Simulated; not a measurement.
# Fe2Au2S4Cs2, a composed functional: a self-consistent calculation at fixed positions

Program: an electronic-structure code (development build), plane waves with its own PAW datasets. The cell is a known structure type with other elements put in, at an estimated volume. It was generated, and needn't be a real material.

## Input

Lengths are in Å, energies in eV and positions fractional. Keys for the starting density, mixing and convergence are left out.

```yaml
crystal:
  lattice:
    - [6.288292, 0.0, 0.0]
    - [3.1441465, -6.71258703, 0.0]
    - [0.0, 0.0, -5.76637733]
  atoms:
    - { symbol: Fe, position: [0.75, 0.0, 0.5] }
    - { symbol: Fe, position: [0.25, 0.0, 0.5] }
    - { symbol: Au, position: [0.5, 0.0, 0.0] }
    - { symbol: Au, position: [0.0, 0.0, 0.0] }
    - { symbol: S, position: [0.6087, 0.7826, 0.7119] }
    - { symbol: S, position: [0.8913, 0.2174, 0.7119] }
    - { symbol: S, position: [0.3913, 0.2174, 0.2881] }
    - { symbol: S, position: [0.1087, 0.7826, 0.2881] }
    - { symbol: Cs, position: [0.25, 0.5, 0.7719] }
    - { symbol: Cs, position: [0.75, 0.5, 0.2281] }
kpoints:
  mp_grid: { grid: [3, 3, 3], shift: [0.0, 0.0, 0.5] }
magnetization:
  spin_polarized: false
scf:
  occupations: { method: fermi_dirac }
  lower_state_search: "off"
hamiltonian:
  pseudopotentials: { kind: paw }
  xc: { exchange: rpw86, correlation: pbe }
basis:
  ecutwfc: 420
```

## Result

- Free energy: -50588.9174 eV per cell, -5058.8917 eV per atom (its zero depends on the PAW datasets)
- Energy extrapolated to zero smearing: -50588.7007 eV per cell
- Valence electrons: 112
- k-points at the start of the run: 8
- Spin: not polarised

Electrons near each atom are the smooth valence density's integral over a sphere (radii in Å: Fe 1.40, Au 1.40, S 1.32, Cs 1.40). The spheres may overlap, only waves up to 11 Å⁻¹ are summed, and the values aren't ionic charges.

| Atom | Electrons |
|---|---|
| Fe 1 | 15.33 |
| Fe 2 | 15.33 |
| Au 3 | 18.10 |
| Au 4 | 18.10 |
| S 5 | 5.49 |
| S 6 | 5.49 |
| S 7 | 5.49 |
| S 8 | 5.49 |
| Cs 9 | 6.69 |
| Cs 10 | 6.69 |

Long-wave Fourier components of the smooth valence density, as its integral over the cell times exp(-iG·r), in electrons:

| h k l | d, Å | Re | Im |
|---|---|---|---|
| 0 1 0 | 6.713 | 54.0 | 0.00 |
| 0 0 1 | 5.766 | 1.29 | 0.00 |
| 0 1 1 | 4.374 | 0.88 | 0.00 |
| 0 1 -1 | 4.374 | 0.88 | 0.00 |
| 1 0 1 | 4.052 | -0.11 | 0.00 |
| 1 0 -1 | 4.052 | 0.11 | 0.00 |
| 1 1 1 | 4.052 | 0.11 | 0.00 |
| 1 1 -1 | 4.052 | -0.11 | 0.00 |
| 0 2 0 | 3.356 | 45.4 | 0.00 |
| 2 1 0 | 3.144 | 18.6 | 0.00 |
| 1 2 1 | 3.082 | 15.6 | 0.00 |
| 1 2 -1 | 3.082 | -15.6 | 0.00 |
| 1 -1 1 | 3.082 | -15.6 | 0.00 |
| 1 -1 -1 | 3.082 | 15.6 | 0.00 |

This state isn't known to be the ground state.
